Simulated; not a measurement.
# Na2Sc2O4, r2SCAN: a self-consistent calculation at fixed positions

Program: an electronic-structure code (development build), plane waves with its own PAW datasets. The cell is a known structure type with other elements put in, at an estimated volume, with no exact symmetry. It was generated, and needn't be a real material.

## Input

Lengths are in Å, energies in eV and positions fractional. Keys for the starting density, mixing and convergence are left out.

```yaml
crystal:
  lattice:
    - [4.57190995, 2.69145973, -0.16534535]
    - [-1.57188229, 2.77444566, -0.03958919]
    - [-0.0837529, -1.97628864, 5.50165874]
  atoms:
    - { symbol: Na, position: [0.243599, 0.735638, 0.482769] }
    - { symbol: Na, position: [0.72071, 0.372147, 0.480586] }
    - { symbol: Sc, position: [0.994069, 0.037864, 0.971702] }
    - { symbol: Sc, position: [0.491359, 0.524743, 0.072413] }
    - { symbol: O, position: [0.092023, 0.35156, 0.770563] }
    - { symbol: O, position: [0.661095, 0.825402, 0.79103] }
    - { symbol: O, position: [0.361892, 0.095149, 0.228062] }
    - { symbol: O, position: [0.844341, 0.679597, 0.192388] }
kpoints:
  mp_grid: { grid: [4, 6, 4], shift: [0.0, 0.0, 0.5] }
magnetization:
  spin_polarized: false
scf:
  occupations: { method: fermi_dirac }
  lower_state_search: "off"
hamiltonian:
  pseudopotentials: { kind: paw }
  xc: r2scan
basis:
  ecutwfc: 500
```

## Result

- Free energy: -9544.3264 eV per cell, -1193.0408 eV per atom (its zero depends on the PAW datasets)
- Energy extrapolated to zero smearing: -9544.3264 eV per cell
- Valence electrons: 64
- k-points at the start of the run: 48
- Spin: not polarised

Electrons near each atom are the smooth valence density's integral over a sphere (radii in Å: Na 1.40, Sc 1.40, O 0.95). The spheres may overlap, only waves up to 11 Å⁻¹ are summed, and the values aren't ionic charges.

| Atom | Electrons |
|---|---|
| Na 1 | 8.48 |
| Na 2 | 8.77 |
| Sc 3 | 10.44 |
| Sc 4 | 10.29 |
| O 5 | 5.75 |
| O 6 | 5.74 |
| O 7 | 5.84 |
| O 8 | 5.79 |

Long-wave Fourier components of the smooth valence density, as the integral over the cell of the density times exp(-iG·r), in electrons:

| h k l | d, Å | Re | Im |
|---|---|---|---|
| 0 0 1 | 5.445 | 5.84 | -3.81 |
| 1 0 0 | 5.179 | 0.16 | 1.88 |
| 1 0 -1 | 4.243 | 3.74 | -5.46 |
| 1 0 1 | 3.401 | 0.60 | 8.22 |
| 0 1 -1 | 3.079 | 3.82 | -2.63 |
| 0 1 0 | 3.040 | -4.12 | 3.30 |
| 1 1 -1 | 2.736 | -5.45 | 3.69 |
| 0 0 2 | 2.723 | 6.24 | -0.48 |
| 1 -1 0 | 2.681 | 4.73 | -2.13 |
| 1 0 -2 | 2.661 | 0.64 | -5.88 |
| 2 0 0 | 2.590 | -3.49 | -1.32 |
| 1 -1 1 | 2.566 | 5.90 | 6.81 |
| 1 1 0 | 2.566 | 6.34 | -6.51 |
| 2 0 -1 | 2.566 | 6.69 | 2.17 |

This state isn't known to be the ground state.
